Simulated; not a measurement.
# SbMn2Na3O6, r2SCAN: a self-consistent calculation at fixed positions

Program: an electronic-structure code (development build), plane waves with its own PAW datasets. The cell is disordered. It was generated, and needn't be a real material.

## Input

Lengths are in Å, energies in eV and positions fractional. Keys for the starting density, mixing and convergence are left out.

```yaml
crystal:
  lattice:
    - [4.90459, 0.922571, -0.70183]
    - [0.385547, 5.901195, 1.333128]
    - [1.463039, 0.967227, 4.87641]
  atoms:
    - { symbol: Sb, position: [0.291662, 0.55377, 0.368737] }
    - { symbol: Mn, position: [0.29803, 0.008626, 0.124126] }
    - { symbol: Mn, position: [0.512234, 0.782142, 0.806878] }
    - { symbol: Na, position: [0.624081, 0.335788, 0.781663] }
    - { symbol: Na, position: [0.776529, 0.712404, 0.252355] }
    - { symbol: Na, position: [0.818364, 0.097543, 0.404669] }
    - { symbol: O, position: [0.405542, 0.278041, 0.215762] }
    - { symbol: O, position: [0.058535, 0.729808, 0.621166] }
    - { symbol: O, position: [0.295018, 0.064718, 0.502135] }
    - { symbol: O, position: [0.901915, 0.554171, 0.913212] }
    - { symbol: O, position: [0.632576, 0.457472, 0.126335] }
    - { symbol: O, position: [0.93426, 0.991831, 0.842652] }
kpoints:
  mp_grid: { grid: [4, 4, 4], shift: [0.5, 0.0, 0.5] }
magnetization:
  spin_polarized: false
scf:
  occupations: { method: methfessel_paxton, width: 0.0256 }
  lower_state_search: "off"
hamiltonian:
  pseudopotentials: { kind: paw }
  xc: r2scan
basis:
  ecutwfc: 500
```

## Result

- Free energy: -22162.1622 eV per cell, -1846.8469 eV per atom (its zero depends on the PAW datasets)
- Energy extrapolated to zero smearing: -22162.1622 eV per cell
- Valence electrons: 108
- k-points at the start of the run: 32
- Spin: not polarised

Electrons near each atom are the smooth valence density's integral over a sphere (radii in Å: Sb 1.40, Mn 1.40, Na 1.40, O 0.95). The spheres may overlap, only waves up to 11 Å⁻¹ are summed, and the values aren't ionic charges.

| Atom | Electrons |
|---|---|
| Sb 1 | 13.54 |
| Mn 2 | 14.44 |
| Mn 3 | 14.45 |
| Na 4 | 8.71 |
| Na 5 | 8.80 |
| Na 6 | 8.65 |
| O 7 | 5.74 |
| O 8 | 5.62 |
| O 9 | 5.57 |
| O 10 | 5.57 |
| O 11 | 5.82 |
| O 12 | 5.47 |

Long-wave Fourier components of the smooth valence density, as its integral over the cell times exp(-iG·r), in electrons:

| h k l | d, Å | Re | Im |
|---|---|---|---|
| 0 1 0 | 5.474 | 3.33 | 11.3 |
| 1 0 0 | 4.901 | -15.7 | -3.35 |
| 0 0 1 | 4.709 | 3.85 | -7.95 |
| 0 1 1 | 4.532 | -6.39 | 3.38 |
| 1 1 0 | 3.964 | 4.90 | -4.90 |
| 1 1 1 | 3.781 | -1.72 | -13.6 |
| 1 0 1 | 3.587 | -19.1 | 7.19 |
| 1 -1 0 | 3.402 | 4.00 | -11.0 |
| 1 0 -1 | 3.232 | 3.99 | 4.81 |
| 0 1 -1 | 3.039 | 7.40 | 0.31 |
| 1 -1 -1 | 3.006 | 7.17 | -5.18 |
| 0 2 1 | 2.898 | -11.8 | -0.91 |
| 1 2 1 | 2.785 | 3.30 | 7.77 |
| 0 2 0 | 2.737 | 6.31 | -8.02 |

This state isn't known to be the ground state.
